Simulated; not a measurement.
# Ca2Ti2Si2O10, r2SCAN: a self-consistent calculation at fixed positions

Program: an electronic-structure code (development build), plane waves with its own PAW datasets. The cell matches entry 9001323 of the Crystallography Open Database, at 1.033 times its volume per atom.

## Input

Lengths are in Å, energies in eV and positions fractional. Keys for the starting density, mixing and convergence are left out.

```yaml
crystal:
  lattice:
    - [3.30965974, 4.39418101, 0.0]
    - [3.30965974, -4.39418101, 0.0]
    - [2.887596, 0.0, -6.52545229]
  atoms:
    - { symbol: Ca, position: [0.1677, 0.8323, 0.25] }
    - { symbol: Ca, position: [0.8323, 0.1677, 0.75] }
    - { symbol: Ti, position: [0.5, 0.5, 0.0] }
    - { symbol: Ti, position: [0.5, 0.5, 0.5] }
    - { symbol: Si, position: [0.1828, 0.8172, 0.75] }
    - { symbol: Si, position: [0.8172, 0.1828, 0.25] }
    - { symbol: O, position: [0.5714, 0.4286, 0.75] }
    - { symbol: O, position: [0.4286, 0.5714, 0.25] }
    - { symbol: O, position: [0.2518, 0.1192, 0.5898] }
    - { symbol: O, position: [0.8808, 0.7482, 0.9102] }
    - { symbol: O, position: [0.7482, 0.8808, 0.4102] }
    - { symbol: O, position: [0.1192, 0.2518, 0.0898] }
    - { symbol: O, position: [0.3918, 0.8132, 0.8815] }
    - { symbol: O, position: [0.1868, 0.6082, 0.6185] }
    - { symbol: O, position: [0.6082, 0.1868, 0.1185] }
    - { symbol: O, position: [0.8132, 0.3918, 0.3815] }
kpoints:
  mp_grid: { grid: [4, 4, 3], shift: [0.5, 0.5, 0.5] }
magnetization:
  spin_polarized: false
scf:
  occupations: { method: fermi_dirac }
  lower_state_search: "off"
hamiltonian:
  pseudopotentials: { kind: paw }
  xc: r2scan
basis:
  ecutwfc: 500
```

## Result

- Free energy: -15643.1408 eV per cell, -977.6963 eV per atom (its zero depends on the PAW datasets)
- Energy extrapolated to zero smearing: -15643.1408 eV per cell
- Valence electrons: 112
- k-points at the start of the run: 16
- Spin: not polarised

Electrons near each atom are the smooth valence density's integral over a sphere (radii in Å: Ca 1.40, Ti 1.40, Si 1.40, O 0.95). The spheres may overlap, only waves up to 11 Å⁻¹ are summed, and the values aren't ionic charges.

| Atom | Electrons |
|---|---|
| Ca 1 | 8.47 |
| Ca 2 | 8.47 |
| Ti 3 | 11.76 |
| Ti 4 | 11.76 |
| Si 5 | 6.84 |
| Si 6 | 6.84 |
| O 7 | 5.79 |
| O 8 | 5.79 |
| O 9 | 5.86 |
| O 10 | 5.86 |
| O 11 | 5.86 |
| O 12 | 5.86 |
| O 13 | 5.87 |
| O 14 | 5.87 |
| O 15 | 5.87 |
| O 16 | 5.87 |

Long-wave Fourier components of the smooth valence density, as its integral over the cell times exp(-iG·r), in electrons:

| h k l | d, Å | Re | Im |
|---|---|---|---|
| 0 1 0 | 4.985 | -15.8 | 0.00 |
| 1 0 0 | 4.985 | -15.8 | 0.00 |
| 0 1 1 | 4.809 | 3.05 | 0.00 |
| 1 0 1 | 4.809 | -3.05 | 0.00 |
| 1 -1 0 | 4.394 | 10.3 | 0.00 |
| 1 -1 1 | 3.645 | 0.45 | 0.00 |
| 1 -1 -1 | 3.645 | -0.45 | 0.00 |
| 0 1 -1 | 3.446 | 1.47 | 0.00 |
| 1 0 -1 | 3.446 | -1.47 | 0.00 |
| 0 1 2 | 3.276 | -28.0 | 0.00 |
| 1 0 2 | 3.276 | -28.0 | 0.00 |
| 0 0 2 | 3.263 | 0.86 | 0.00 |
| 1 1 0 | 3.027 | 29.0 | 0.00 |
| 1 1 2 | 2.873 | -7.13 | 0.00 |

This state isn't known to be the ground state.
